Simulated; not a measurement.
# RuPb2Cl6, r2SCAN: a self-consistent calculation at fixed positions

Program: an electronic-structure code (development build), plane waves with its own PAW datasets. The cell is a known structure type with other elements put in, at an estimated volume. It was generated, and needn't be a real material.

## Input

Lengths are in Å, energies in eV and positions fractional. Keys for the starting density, mixing and convergence are left out.

```yaml
crystal:
  lattice:
    - [6.799847, 0.0, 0.0]
    - [-3.399924, 5.888846, 0.0]
    - [-3.399924, 1.962949, 5.76921]
  atoms:
    - { symbol: Ru, position: [0.5, 0.5, 0.5001] }
    - { symbol: Pb, position: [0.7657, 0.2343, 0.297] }
    - { symbol: Pb, position: [0.2343, 0.7657, 0.703] }
    - { symbol: Cl, position: [0.37217, 0.26833, 0.25641] }
    - { symbol: Cl, position: [0.73167, 0.84743, 0.25641] }
    - { symbol: Cl, position: [0.15257, 0.62783, 0.25641] }
    - { symbol: Cl, position: [0.62783, 0.73167, 0.74359] }
    - { symbol: Cl, position: [0.26833, 0.15257, 0.74359] }
    - { symbol: Cl, position: [0.84743, 0.37217, 0.74359] }
kpoints:
  mp_grid: { grid: [3, 3, 3], shift: [0.0, 0.0, 0.5] }
magnetization:
  spin_polarized: false
scf:
  occupations: { method: gaussian, width: 0.0217 }
  lower_state_search: "off"
hamiltonian:
  pseudopotentials: { kind: paw }
  xc: r2scan
basis:
  ecutwfc: 500
```

## Result

- Free energy: -36242.4660 eV per cell, -4026.9407 eV per atom (its zero depends on the PAW datasets)
- Energy extrapolated to zero smearing: -36242.4660 eV per cell
- Valence electrons: 86
- k-points at the start of the run: 14
- Spin: not polarised

Electrons near each atom are the smooth valence density's integral over a sphere (radii in Å: Ru 1.40, Pb 1.40, Cl 1.28). The spheres may overlap, only waves up to 11 Å⁻¹ are summed, and the values aren't ionic charges.

| Atom | Electrons |
|---|---|
| Ru 1 | 15.06 |
| Pb 2 | 11.81 |
| Pb 3 | 11.81 |
| Cl 4 | 6.26 |
| Cl 5 | 6.26 |
| Cl 6 | 6.26 |
| Cl 7 | 6.26 |
| Cl 8 | 6.26 |
| Cl 9 | 6.25 |

Long-wave Fourier components of the smooth valence density, as its integral over the cell times exp(-iG·r), in electrons:

| h k l | d, Å | Re | Im |
|---|---|---|---|
| 0 0 1 | 5.769 | -21.7 | 0.01 |
| 0 1 0 | 5.575 | -14.0 | 0.00 |
| 1 -1 -1 | 5.575 | -14.1 | -0.01 |
| 1 0 0 | 5.575 | -14.0 | 0.00 |
| 0 1 1 | 4.869 | -1.54 | -0.01 |
| 1 -1 0 | 4.869 | -1.54 | 0.00 |
| 1 0 -1 | 4.869 | -1.54 | 0.01 |
| 0 1 -1 | 3.487 | 22.1 | 0.01 |
| 1 -1 -2 | 3.487 | 22.1 | 0.01 |
| 1 0 1 | 3.487 | 22.1 | -0.01 |
| 1 -2 -1 | 3.400 | 16.3 | 0.01 |
| 1 1 0 | 3.400 | 16.3 | 0.00 |
| 2 -1 -1 | 3.400 | 16.3 | 0.01 |
| 0 1 2 | 2.984 | -1.19 | 0.01 |

This state isn't known to be the ground state.
